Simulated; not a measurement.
# B8Ge4Ca2, LDA: a self-consistent calculation at fixed positions

Program: an electronic-structure code (development build), plane waves with its own PAW datasets. The cell is a known structure type with other elements put in, at an estimated volume, with no exact symmetry. It was generated, and needn't be a real material.

## Input

Lengths are in Å, energies in eV and positions fractional. Keys for the starting density, mixing and convergence are left out.

```yaml
crystal:
  lattice:
    - [5.56307877, -0.02229761, -0.01781714]
    - [-0.01510106, 3.78001861, 0.00786323]
    - [-1.41379466, 0.02003471, 6.9214129]
  atoms:
    - { symbol: B, position: [0.642242, 0.244846, 0.083685] }
    - { symbol: B, position: [0.345244, 0.72818, 0.917398] }
    - { symbol: B, position: [0.132111, 0.264542, 0.048053] }
    - { symbol: B, position: [0.879641, 0.737778, 0.93291] }
    - { symbol: Ge, position: [0.334072, 0.237921, 0.907494] }
    - { symbol: Ge, position: [0.646577, 0.72605, 0.115153] }
    - { symbol: Ca, position: [0.753692, 0.235462, 0.42794] }
    - { symbol: Ca, position: [0.266581, 0.754773, 0.569344] }
    - { symbol: B, position: [0.558091, 0.258625, 0.702253] }
    - { symbol: B, position: [0.471429, 0.751577, 0.309047] }
    - { symbol: B, position: [0.040557, 0.218413, 0.697599] }
    - { symbol: B, position: [0.953383, 0.743477, 0.295131] }
    - { symbol: Ge, position: [0.844648, 0.261196, 0.868398] }
    - { symbol: Ge, position: [0.157142, 0.719457, 0.119528] }
kpoints:
  mp_grid: { grid: [4, 5, 3], shift: [0.5, 0.0, 0.5] }
magnetization:
  spin_polarized: true
scf:
  occupations: { method: fermi_dirac, width: 0.0143 }
hamiltonian:
  pseudopotentials: { kind: paw }
  xc: lda
basis:
  ecutwfc: 420
```

## Result

- Free energy: -21576.3684 eV per cell, -1541.1692 eV per atom (its zero depends on the PAW datasets)
- Energy extrapolated to zero smearing: -21576.3669 eV per cell
- Valence electrons: 100
- k-points at the start of the run: 30
- Spin: collinear, with every site's spin moment under 0.01 μB

Electrons near each atom are the smooth valence density's integral over a sphere (radii in Å: B 1.15, Ge 1.40, Ca 1.40). The spheres may overlap, only waves up to 11 Å⁻¹ are summed, and the values aren't ionic charges.

| Atom | Electrons |
|---|---|
| B 1 | 3.47 |
| B 2 | 3.54 |
| B 3 | 4.02 |
| B 4 | 3.44 |
| Ge 5 | 15.15 |
| Ge 6 | 14.92 |
| Ca 7 | 9.09 |
| Ca 8 | 9.00 |
| B 9 | 2.99 |
| B 10 | 3.03 |
| B 11 | 3.14 |
| B 12 | 3.11 |
| Ge 13 | 15.06 |
| Ge 14 | 14.93 |

Long-wave Fourier components of the smooth valence density, as its integral over the cell times exp(-iG·r), in electrons:

| h k l | d, Å | Re | Im |
|---|---|---|---|
| 0 0 1 | 6.917 | 28.6 | -0.62 |
| 1 0 0 | 5.447 | -0.12 | -0.60 |
| 1 0 -1 | 4.777 | -5.03 | -4.24 |
| 1 0 1 | 3.910 | 4.76 | -0.54 |
| 0 1 0 | 3.780 | -3.12 | -0.25 |
| 0 0 2 | 3.458 | 12.4 | -0.33 |
| 0 1 1 | 3.323 | 21.1 | 1.46 |
| 0 1 -1 | 3.311 | -28.3 | -2.96 |
| 1 0 -2 | 3.232 | 6.80 | -6.60 |
| 1 -1 0 | 3.116 | -12.6 | 1.43 |
| 1 1 0 | 3.095 | 11.1 | -2.18 |
| 1 -1 -1 | 2.977 | 10.8 | -0.47 |
| 1 1 -1 | 2.951 | -15.2 | -1.13 |
| 2 0 -1 | 2.730 | 19.0 | -0.58 |

This state isn't known to be the ground state.
